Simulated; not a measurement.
# Se2H4, a composed functional: a self-consistent calculation at fixed positions

Program: an electronic-structure code (development build), plane waves with its own PAW datasets. The cell is a crystal's, with a point defect. It was generated, and needn't be a real material.

## Input

Lengths are in Å, energies in eV and positions fractional. Keys for the starting density, mixing and convergence are left out.

```yaml
crystal:
  lattice:
    - [-2.945096, 0.009745, 3.022091]
    - [3.134414, 0.08054, 3.211409]
    - [0.070795, 6.030567, 0.090285]
  atoms:
    - { symbol: Se, position: [0.978093, 0.96366, 0.973268] }
    - { symbol: H, position: [0.538218, 0.508004, 0.492999] }
    - { symbol: H, position: [0.993642, 0.544331, 0.255576] }
    - { symbol: H, position: [0.521844, 0.979587, 0.772235] }
    - { symbol: Se, position: [0.023696, 0.502368, 0.76075] }
    - { symbol: H, position: [0.506768, 0.986741, 0.225503] }
kpoints:
  mp_grid: { grid: [4, 4, 3], shift: [0.5, 0.5, 0.0] }
magnetization:
  spin_polarized: false
scf:
  occupations: { method: fermi_dirac, width: 0.0556 }
  lower_state_search: "off"
hamiltonian:
  pseudopotentials: { kind: paw }
  xc: { exchange: r2scan, correlation: pbe }
basis:
  ecutwfc: 500
```

## Result

- Free energy: -11009.0729 eV per cell, -1834.8455 eV per atom (its zero depends on the PAW datasets)
- Energy extrapolated to zero smearing: -11009.0617 eV per cell
- Valence electrons: 36
- k-points at the start of the run: 24
- Spin: not polarised

Electrons near each atom are the smooth valence density's integral over a sphere (radii in Å: Se 1.40, H 0.66). The spheres may overlap, only waves up to 11 Å⁻¹ are summed, and the values aren't ionic charges.

| Atom | Electrons |
|---|---|
| Se 1 | 14.61 |
| H 2 | 0.38 |
| H 3 | 0.44 |
| H 4 | 0.45 |
| Se 5 | 14.70 |
| H 6 | 0.44 |

Long-wave Fourier components of the smooth valence density, as the integral over the cell of the density times exp(-iG·r), in electrons:

| h k l | d, Å | Re | Im |
|---|---|---|---|
| 0 0 1 | 6.027 | 14.3 | 15.6 |
| 0 1 0 | 4.484 | -0.38 | 3.60 |
| 1 0 0 | 4.218 | 23.7 | 0.23 |
| 0 1 1 | 3.663 | 11.2 | -6.78 |
| 0 1 -1 | 3.536 | 11.8 | 11.9 |
| 1 0 1 | 3.462 | 13.9 | 14.1 |
| 1 0 -1 | 3.450 | 11.1 | -11.5 |
| 1 1 0 | 3.111 | -1.94 | 5.75 |
| 1 -1 0 | 3.035 | -1.21 | 0.40 |
| 0 0 2 | 3.014 | -1.81 | 5.10 |
| 1 1 1 | 2.797 | 5.89 | -4.12 |
| 1 -1 -1 | 2.735 | 10.1 | 7.18 |
| 1 1 -1 | 2.733 | 10.1 | 11.7 |
| 1 -1 1 | 2.687 | 7.06 | -8.37 |

This state isn't known to be the ground state.
